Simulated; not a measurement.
# O4Rh2, PBE: a self-consistent calculation at fixed positions

Program: an electronic-structure code (development build), plane waves with its own PAW datasets. The cell matches entry 1538934 of the Crystallography Open Database, at 0.985 times its volume per atom.

## Input

Lengths are in Å, energies in eV and positions fractional. Keys for the starting density, mixing and convergence are left out.

```yaml
crystal:
  lattice:
    - [4.466172, 0.0, 0.0]
    - [0.0, 4.466172, 0.0]
    - [0.0, 0.0, 3.074286]
  atoms:
    - { symbol: O, position: [0.307, 0.307, 0.0] }
    - { symbol: O, position: [0.193, 0.807, 0.5] }
    - { symbol: O, position: [0.693, 0.693, 0.0] }
    - { symbol: O, position: [0.807, 0.193, 0.5] }
    - { symbol: Rh, position: [0.0, 0.0, 0.0], spin: 1, spin_axis: [-0.55856, 0.6134, -0.55835] }
    - { symbol: Rh, position: [0.5, 0.5, 0.5], spin: 1, spin_axis: [-0.36727, -0.84133, -0.39658] }
kpoints:
  mp_grid: { grid: [4, 4, 6], shift: [0.0, 0.0, 0.5] }
magnetization:
  noncollinear: true
  spin_orbit: false
scf:
  occupations: { method: cold, width: 0.0905 }
hamiltonian:
  pseudopotentials: { kind: paw }
  xc: pbe
basis:
  ecutwfc: 420
```

## Result

- Free energy: -15070.3765 eV per cell, -2511.7294 eV per atom (its zero depends on the PAW datasets)
- Energy extrapolated to zero smearing: -15070.3757 eV per cell
- Valence electrons: 58
- k-points at the start of the run: 18
- Spin: spinor wavefunctions, with every site's spin moment under 0.01 μB

Electrons near each atom are the smooth valence density's integral over a sphere (radii in Å: O 0.95, Rh 1.40). The spheres may overlap, only waves up to 11 Å⁻¹ are summed, and the values aren't ionic charges.

| Atom | Electrons |
|---|---|
| O 1 | 5.73 |
| O 2 | 5.73 |
| O 3 | 5.73 |
| O 4 | 5.73 |
| Rh 5 | 17.08 |
| Rh 6 | 17.08 |

Long-wave Fourier components of the smooth valence density, as its integral over the cell times exp(-iG·r), in electrons:

| h k l | d, Å | Re | Im |
|---|---|---|---|
| 1 1 0 | 3.158 | 24.0 | 0.00 |
| 1 -1 0 | 3.158 | 24.0 | 0.00 |
| 0 1 1 | 2.532 | 12.5 | 0.00 |
| 0 1 -1 | 2.532 | 12.5 | 0.00 |
| 1 0 1 | 2.532 | 12.5 | 0.00 |
| 1 0 -1 | 2.532 | 12.5 | 0.00 |
| 0 2 0 | 2.233 | 5.29 | 0.00 |
| 2 0 0 | 2.233 | 5.29 | 0.00 |
| 1 1 1 | 2.203 | -11.8 | 0.00 |
| 1 1 -1 | 2.203 | -11.8 | 0.00 |
| 1 -1 1 | 2.203 | 11.8 | 0.00 |
| 1 -1 -1 | 2.203 | 11.8 | 0.00 |
| 1 2 0 | 1.997 | 7.40 | 0.00 |
| 1 -2 0 | 1.997 | -7.40 | 0.00 |

This state isn't known to be the ground state.
